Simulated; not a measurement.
# Pd12Te3, PBE +U: a self-consistent calculation at fixed positions

Program: an electronic-structure code (development build), plane waves with its own PAW datasets. The cell is a crystal's, with a point defect. It was generated, and needn't be a real material.

## Input

Lengths are in Å, energies in eV and positions fractional. Keys for the starting density, mixing and convergence are left out.

```yaml
crystal:
  lattice:
    - [4.256758, -0.002709, -4.225101]
    - [0.074406, 8.910716, 0.079825]
    - [4.388727, 0.077115, 4.357069]
  atoms:
    - { symbol: Pd, position: [0.282953, 0.231267, 0.72962], spin: 1.0 }
    - { symbol: Pd, position: [0.283245, 0.719027, 0.728472], spin: 1.0 }
    - { symbol: Pd, position: [0.751176, 0.273128, 0.242793], spin: 1.0 }
    - { symbol: Pd, position: [0.737712, 0.763055, 0.205145], spin: 1.0 }
    - { symbol: Pd, position: [0.019261, 0.987316, 0.46419], spin: 1.0 }
    - { symbol: Pd, position: [0.041613, 0.472506, 0.542234], spin: 1.0 }
    - { symbol: Pd, position: [0.477942, 0.988154, 0.978452], spin: 1.0 }
    - { symbol: Pd, position: [0.467758, 0.473089, 0.00104], spin: 1.0 }
    - { symbol: Pd, position: [0.23973, 0.246927, 0.234501], spin: 1.0 }
    - { symbol: Pd, position: [0.297588, 0.762262, 0.248207], spin: 1.0 }
    - { symbol: Pd, position: [0.728467, 0.229237, 0.77846], spin: 1.0 }
    - { symbol: Pd, position: [0.752018, 0.724335, 0.729096], spin: 1.0 }
    - { symbol: Te, position: [0.01891, 0.007769, 0.983865] }
    - { symbol: Te, position: [0.465458, 0.993584, 0.476425] }
    - { symbol: Te, position: [0.516235, 0.475902, 0.511827] }
kpoints:
  mp_grid: { grid: [3, 2, 3], shift: [0.0, 0.5, 0.0] }
magnetization:
  spin_polarized: true
scf:
  occupations: { method: fermi_dirac, width: 0.0372 }
hamiltonian:
  pseudopotentials: { kind: paw }
  xc: pbe
  hubbard:
    sites: [{ species: Pd, l: d, u_eff: 3.92 }]
    projectors: all-electron-ortho-atomic
basis:
  ecutwfc: 420
```

## Result

- Free energy: -104600.9813 eV per cell, -6973.3988 eV per atom (its zero depends on the PAW datasets)
- Energy extrapolated to zero smearing: -104600.9640 eV per cell
- Valence electrons: 264
- k-points at the start of the run: 9
- Spin: collinear, with every site's spin moment under 0.01 μB

Electrons near each atom are the smooth valence density's integral over a sphere (radii in Å: Pd 1.40, Te 1.40). The spheres may overlap, only waves up to 11 Å⁻¹ are summed, and the values aren't ionic charges.

| Atom | Electrons |
|---|---|
| Pd 1 | 17.20 |
| Pd 2 | 17.09 |
| Pd 3 | 17.07 |
| Pd 4 | 17.08 |
| Pd 5 | 17.13 |
| Pd 6 | 17.06 |
| Pd 7 | 17.17 |
| Pd 8 | 17.07 |
| Pd 9 | 17.10 |
| Pd 10 | 17.16 |
| Pd 11 | 17.12 |
| Pd 12 | 17.03 |
| Te 13 | 13.82 |
| Te 14 | 13.84 |
| Te 15 | 13.83 |

Long-wave Fourier components of the smooth valence density, as the integral over the cell of the density times exp(-iG·r), in electrons:

| h k l | d, Å | Re | Im |
|---|---|---|---|
| 0 1 0 | 8.909 | 14.0 | -5.73 |
| 0 0 1 | 6.183 | -9.18 | 3.13 |
| 1 0 0 | 5.997 | -26.8 | -13.4 |
| 0 1 1 | 5.139 | 14.3 | -10.8 |
| 0 1 -1 | 5.021 | 12.6 | 6.99 |
| 1 -1 0 | 4.977 | 14.0 | -0.61 |
| 1 1 0 | 4.973 | 10.7 | -7.96 |
| 0 2 0 | 4.454 | -21.5 | 8.62 |
| 1 0 1 | 4.321 | -20.6 | 5.15 |
| 1 0 -1 | 4.289 | -21.1 | 10.6 |
| 1 1 1 | 3.913 | -1.67 | -2.50 |
| 1 -1 -1 | 3.892 | 7.16 | 5.45 |
| 1 -1 1 | 3.863 | 13.6 | -2.75 |
| 1 1 -1 | 3.838 | 20.4 | 7.32 |

This state isn't known to be the ground state.
